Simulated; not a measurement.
# Cs2InHgCl6, a composed functional: a self-consistent calculation at fixed positions

Program: an electronic-structure code (development build), plane waves with its own PAW datasets. The cell is a known structure type with other elements put in, at an estimated volume. It was generated, and needn't be a real material.

## Input

Lengths are in Å, energies in eV and positions fractional. Keys for the starting density, mixing and convergence are left out.

```yaml
crystal:
  lattice:
    - [0.0, 5.269024, 5.269024]
    - [5.269024, 0.0, 5.269024]
    - [5.269024, 5.269024, 0.0]
  atoms:
    - { symbol: Cs, position: [0.25, 0.25, 0.25] }
    - { symbol: Cs, position: [0.75, 0.75, 0.75] }
    - { symbol: In, position: [0.0, 0.0, 0.0] }
    - { symbol: Hg, position: [0.5, 0.5, 0.5] }
    - { symbol: Cl, position: [0.76021, 0.23979, 0.23979] }
    - { symbol: Cl, position: [0.23979, 0.76021, 0.23979] }
    - { symbol: Cl, position: [0.23979, 0.76021, 0.76021] }
    - { symbol: Cl, position: [0.76021, 0.23979, 0.76021] }
    - { symbol: Cl, position: [0.23979, 0.23979, 0.76021] }
    - { symbol: Cl, position: [0.76021, 0.76021, 0.23979] }
kpoints:
  mp_grid: { grid: [3, 3, 3], shift: [0.0, 0.0, 0.0] }
magnetization:
  spin_polarized: false
scf:
  occupations: { method: methfessel_paxton, width: 0.1916 }
  lower_state_search: "off"
hamiltonian:
  pseudopotentials: { kind: paw }
  xc: { exchange: { rpw86: 0.8, rpbe: 0.2 }, correlation: pbesol }
basis:
  ecutwfc: 420
```

## Result

- Free energy: -37585.9073 eV per cell, -3758.5907 eV per atom (its zero depends on the PAW datasets)
- Energy extrapolated to zero smearing: -37585.9051 eV per cell
- Valence electrons: 93
- k-points at the start of the run: 4
- Spin: not polarised

Electrons near each atom are the smooth valence density's integral over a sphere (radii in Å: Cs 1.40, In 1.40, Hg 1.40, Cl 1.28). The spheres may overlap, only waves up to 11 Å⁻¹ are summed, and the values aren't ionic charges.

| Atom | Electrons |
|---|---|
| Cs 1 | 6.66 |
| Cs 2 | 6.66 |
| In 3 | 11.45 |
| Hg 4 | 18.46 |
| Cl 5 | 6.23 |
| Cl 6 | 6.23 |
| Cl 7 | 6.23 |
| Cl 8 | 6.23 |
| Cl 9 | 6.23 |
| Cl 10 | 6.23 |

Long-wave Fourier components of the smooth valence density, as its integral over the cell times exp(-iG·r), in electrons:

| h k l | d, Å | Re | Im |
|---|---|---|---|
| 0 0 1 | 6.084 | -4.27 | 0.00 |
| 0 1 0 | 6.084 | -4.27 | 0.00 |
| 1 0 0 | 6.084 | -4.27 | 0.00 |
| 1 1 1 | 6.084 | -4.27 | 0.00 |
| 0 1 1 | 5.269 | 26.6 | 0.00 |
| 1 0 1 | 5.269 | 26.6 | 0.00 |
| 1 1 0 | 5.269 | 26.6 | 0.00 |
| 0 1 -1 | 3.726 | 22.8 | 0.00 |
| 1 0 -1 | 3.726 | 22.8 | 0.00 |
| 1 1 2 | 3.726 | 22.8 | 0.00 |
| 1 2 1 | 3.726 | 22.8 | 0.00 |
| 1 -1 0 | 3.726 | 22.8 | 0.00 |
| 2 1 1 | 3.726 | 22.8 | 0.00 |
| 0 1 2 | 3.177 | -5.72 | 0.00 |

This state isn't known to be the ground state.
